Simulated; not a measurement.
# AgTb, PBE: a self-consistent calculation at fixed positions

Program: an electronic-structure code (development build), plane waves with its own PAW datasets. The cell is a known structure type with other elements put in, at an estimated volume. It was generated, and needn't be a real material.

## Input

Lengths are in Å, energies in eV and positions fractional. Keys for the starting density, mixing and convergence are left out.

```yaml
crystal:
  lattice:
    - [3.75292205, 0.0, 0.0]
    - [0.0, 3.75292205, 0.0]
    - [0.0, 0.0, 3.75292205]
  atoms:
    - { symbol: Ag, position: [0.5, 0.5, 0.5] }
    - { symbol: Tb, position: [0.0, 0.0, 0.0], spin: 6, spin_axis: [1.0, 0.0, 0.0] }
kpoints:
  mp_grid: { grid: [5, 5, 5], shift: [0.5, 0.5, 0.5] }
magnetization:
  noncollinear: true
  spin_orbit: false
  spin_spiral: { q: [0.166667, 0.0, 0.0] }
scf:
  occupations: { method: fermi_dirac, width: 0.1137 }
hamiltonian:
  pseudopotentials: { kind: paw }
  xc: pbe
basis:
  ecutwfc: 420
```

## Result

- Free energy: -17534.9648 eV per cell, -8767.4824 eV per atom (its zero depends on the PAW datasets)
- Energy extrapolated to zero smearing: -17534.8212 eV per cell
- Valence electrons: 38
- k-points at the start of the run: 18
- Spin: spinor wavefunctions

Electrons near each atom are the smooth valence density's integral over a sphere (radii in Å: Ag 1.40, Tb 1.40). The spheres may overlap, only waves up to 11 Å⁻¹ are summed, and the values aren't ionic charges. The spin moments are the program's own, under a smooth weight round each atom that overlaps its neighbours', so an atom can show some of a neighbour's spin and they needn't add up to the total. Each is in the spiral's frame at its atom.

| Atom | Electrons | Spin moment (x, y, z), μB |
|---|---|---|
| Ag 1 | 18.05 | 0.01, 0.00, 0.00 |
| Tb 2 | 16.68 | 5.54, 0.00, 0.00 |

Long-wave Fourier components of the smooth valence density, as its integral over the cell times exp(-iG·r), in electrons:

| h k l | d, Å | Re | Im |
|---|---|---|---|
| 0 0 1 | 3.753 | -1.17 | 0.00 |
| 0 1 0 | 3.753 | -1.17 | 0.00 |
| 1 0 0 | 3.753 | -1.16 | 0.00 |
| 0 1 1 | 2.654 | 21.8 | 0.00 |
| 0 1 -1 | 2.654 | 21.8 | 0.00 |
| 1 0 1 | 2.654 | 21.8 | 0.00 |
| 1 0 -1 | 2.654 | 21.8 | 0.00 |
| 1 1 0 | 2.654 | 21.8 | 0.00 |
| 1 -1 0 | 2.654 | 21.8 | 0.00 |
| 1 1 1 | 2.167 | -0.59 | 0.00 |
| 1 1 -1 | 2.167 | -0.59 | 0.00 |
| 1 -1 1 | 2.167 | -0.59 | 0.00 |
| 1 -1 -1 | 2.167 | -0.59 | 0.00 |
| 0 0 2 | 1.877 | 14.6 | 0.00 |

A later search on this cell and these settings reached a state 6.5 meV per atom lower, so the state above isn't the ground state. An open f shell has many self-consistent states, and a run often ends in a higher one.
